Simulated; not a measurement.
# Cs2O2, a composed functional: a self-consistent calculation at fixed positions

Program: an electronic-structure code (development build), plane waves with its own PAW datasets. The cell is strained, with displaced atoms. It was generated, and needn't be a real material.

## Input

Lengths are in Å, energies in eV and positions fractional. Keys for the starting density, mixing and convergence are left out.

```yaml
crystal:
  lattice:
    - [-2.227828, 3.801015, 3.187118]
    - [4.343886, -0.05249, -0.013765]
    - [2.136536, 3.675244, -3.101448]
  atoms:
    - { symbol: Cs, position: [0.257063, 0.997455, 0.251013] }
    - { symbol: Cs, position: [0.7488, 0.999839, 0.739982] }
    - { symbol: O, position: [0.383199, 0.383866, 0.61884] }
    - { symbol: O, position: [0.630357, 0.628446, 0.375851] }
kpoints:
  mp_grid: { grid: [2, 3, 2], shift: [0, 0, 0] }
magnetization:
  spin_polarized: false
scf:
  occupations: { method: fermi_dirac }
hamiltonian:
  pseudopotentials: { kind: paw }
  xc:
    exchange: hjs_pbesol
    correlation: pbesol
    exx: { coeff: 0.244, omega: 0.197 }
basis:
  ecutwfc: 420
```

## Result

The hybrid ran on the mesh above. Its free energy and density were then corrected to a 4×5×4 mesh, by adding the change that a PBEsol run showed between the two meshes.

- Free energy: -12349.8338 eV per cell, -3087.4585 eV per atom (its zero depends on the PAW datasets)
- Valence electrons: 30
- k-points at the start of the run: 8
- Spin: not polarised

Electrons near each atom are the smooth valence density's integral over a sphere (radii in Å: Cs 1.40, O 0.95). The spheres may overlap, only waves up to 11 Å⁻¹ are summed, and the values aren't ionic charges.

| Atom | Electrons |
|---|---|
| Cs 1 | 6.72 |
| Cs 2 | 6.72 |
| O 3 | 5.58 |
| O 4 | 5.58 |

Long-wave Fourier components of the smooth valence density, as its integral over the cell times exp(-iG·r), in electrons:

| h k l | d, Å | Re | Im |
|---|---|---|---|
| 1 0 0 | 4.860 | -8.19 | 0.35 |
| 0 0 1 | 4.751 | -8.35 | -0.14 |
| 1 -1 0 | 3.795 | 9.92 | -0.03 |
| 1 0 1 | 3.737 | 1.40 | -0.34 |
| 0 1 1 | 3.716 | 9.91 | -0.23 |
| 1 -1 -1 | 3.581 | 1.14 | -0.30 |
| 0 1 0 | 3.561 | 1.10 | 0.34 |
| 1 0 -1 | 3.137 | 6.43 | -0.30 |
| 2 -1 0 | 2.629 | -9.88 | 0.45 |
| 1 -1 1 | 2.587 | -9.76 | -0.08 |
| 1 1 1 | 2.569 | -9.49 | 0.28 |
| 0 1 2 | 2.544 | -9.44 | -0.22 |
| 2 -1 -1 | 2.438 | -0.11 | 0.01 |
| 2 0 0 | 2.430 | -3.49 | 0.14 |

This state isn't known to be the ground state.
